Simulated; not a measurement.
# LuPb3, HSE06: a self-consistent calculation at fixed positions

Program: an electronic-structure code (development build), plane waves with its own PAW datasets. The cell is a known structure type with other elements put in, then strained and with its atoms displaced. It was generated, and needn't be a real material.

## Input

Lengths are in Å, energies in eV and positions fractional. Keys for the starting density, mixing and convergence are left out.

```yaml
crystal:
  lattice:
    - [4.713628, 0.145935, -0.020187]
    - [0.145935, 4.891114, 0.034582]
    - [-0.020187, 0.034582, 4.755758]
  atoms:
    - { symbol: Lu, position: [0.068762, 0.020773, 0.070937] }
    - { symbol: Pb, position: [0.975088, 0.498017, 0.497691] }
    - { symbol: Pb, position: [0.536012, 0.099877, 0.433986] }
    - { symbol: Pb, position: [0.48183, 0.550834, 0.026447] }
kpoints:
  mp_grid: { grid: [2, 2, 2], shift: [0, 0, 0] }
magnetization:
  spin_polarized: false
scf:
  occupations: { method: cold, width: 0.0775 }
hamiltonian:
  pseudopotentials: { kind: paw }
  xc: hse06
basis:
  ecutwfc: 420
```

## Result

The hybrid ran on the mesh above. Its free energy and density were then corrected to a 4×4×4 mesh, by adding the change that a PBE run showed between the two meshes.

- Free energy: -50461.8508 eV per cell, -12615.4627 eV per atom (its zero depends on the PAW datasets)
- Valence electrons: 67
- k-points at the start of the run: 8
- Spin: not polarised

Electrons near each atom are the smooth valence density's integral over a sphere (radii in Å: Lu 1.40, Pb 1.40). The spheres may overlap, only waves up to 11 Å⁻¹ are summed, and the values aren't ionic charges.

| Atom | Electrons |
|---|---|
| Lu 1 | 22.84 |
| Pb 2 | 12.12 |
| Pb 3 | 12.22 |
| Pb 4 | 12.13 |

Long-wave Fourier components of the smooth valence density, as its integral over the cell times exp(-iG·r), in electrons:

| h k l | d, Å | Re | Im |
|---|---|---|---|
| 0 1 0 | 4.884 | 8.64 | -5.80 |
| 0 0 1 | 4.755 | 8.99 | -15.2 |
| 1 0 0 | 4.707 | 8.56 | -5.95 |
| 1 1 0 | 3.497 | 9.88 | -6.61 |
| 0 1 1 | 3.432 | 7.98 | -4.07 |
| 0 1 -1 | 3.382 | 13.2 | 14.3 |
| 1 0 -1 | 3.361 | 8.55 | -8.22 |
| 1 0 1 | 3.330 | 3.14 | -13.4 |
| 1 -1 0 | 3.291 | 8.83 | -6.29 |
| 1 1 1 | 2.822 | 28.5 | -18.2 |
| 1 1 -1 | 2.812 | 32.3 | -7.77 |
| 1 -1 -1 | 2.727 | 34.8 | 6.89 |
| 1 -1 1 | 2.685 | 29.1 | -3.31 |
| 0 2 0 | 2.442 | 26.7 | -12.8 |

This state isn't known to be the ground state.
